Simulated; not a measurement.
# H2Cr, r2SCAN: a self-consistent calculation at fixed positions

Program: an electronic-structure code (development build), plane waves with its own PAW datasets. The cell matches entry 4124683 of the Crystallography Open Database, at 1.005 times its volume per atom.

## Input

Lengths are in Å, energies in eV and positions fractional. Keys for the starting density, mixing and convergence are left out.

```yaml
crystal:
  lattice:
    - [0.0, 1.933436, 1.933436]
    - [1.933436, 0.0, 1.933436]
    - [1.933436, 1.933436, 0.0]
  atoms:
    - { symbol: H, position: [0.25, 0.25, 0.25] }
    - { symbol: H, position: [0.75, 0.75, 0.75] }
    - { symbol: Cr, position: [0.0, 0.0, 0.0] }
kpoints:
  mp_grid: { grid: [8, 8, 8], shift: [0.0, 0.0, 0.0] }
magnetization:
  spin_polarized: false
scf:
  occupations: { method: fermi_dirac }
  lower_state_search: "off"
hamiltonian:
  pseudopotentials: { kind: paw }
  xc: r2scan
basis:
  ecutwfc: 500
```

## Result

- Free energy: -3413.8945 eV per cell, -1137.9648 eV per atom (its zero depends on the PAW datasets)
- Energy extrapolated to zero smearing: -3413.8737 eV per cell
- Valence electrons: 16
- k-points at the start of the run: 29
- Spin: not polarised

Electrons near each atom are the smooth valence density's integral over a sphere (radii in Å: H 0.66, Cr 1.40). The spheres may overlap, only waves up to 11 Å⁻¹ are summed, and the values aren't ionic charges.

| Atom | Electrons |
|---|---|
| H 1 | 0.88 |
| H 2 | 0.88 |
| Cr 3 | 14.68 |

Long-wave Fourier components of the smooth valence density, as its integral over the cell times exp(-iG·r), in electrons:

| h k l | d, Å | Re | Im |
|---|---|---|---|
| 0 0 1 | 2.232 | 7.39 | 0.00 |
| 0 1 0 | 2.232 | 7.39 | 0.00 |
| 1 0 0 | 2.232 | 7.39 | 0.00 |
| 1 1 1 | 2.232 | 7.39 | 0.00 |
| 0 1 1 | 1.933 | 5.47 | 0.00 |
| 1 0 1 | 1.933 | 5.47 | 0.00 |
| 1 1 0 | 1.933 | 5.47 | 0.00 |
| 0 1 -1 | 1.367 | 4.24 | 0.00 |
| 1 0 -1 | 1.367 | 4.24 | 0.00 |
| 1 1 2 | 1.367 | 4.24 | 0.00 |
| 1 2 1 | 1.367 | 4.24 | 0.00 |
| 1 -1 0 | 1.367 | 4.24 | 0.00 |
| 2 1 1 | 1.367 | 4.24 | 0.00 |
| 0 1 2 | 1.166 | 2.62 | 0.00 |

This state isn't known to be the ground state.
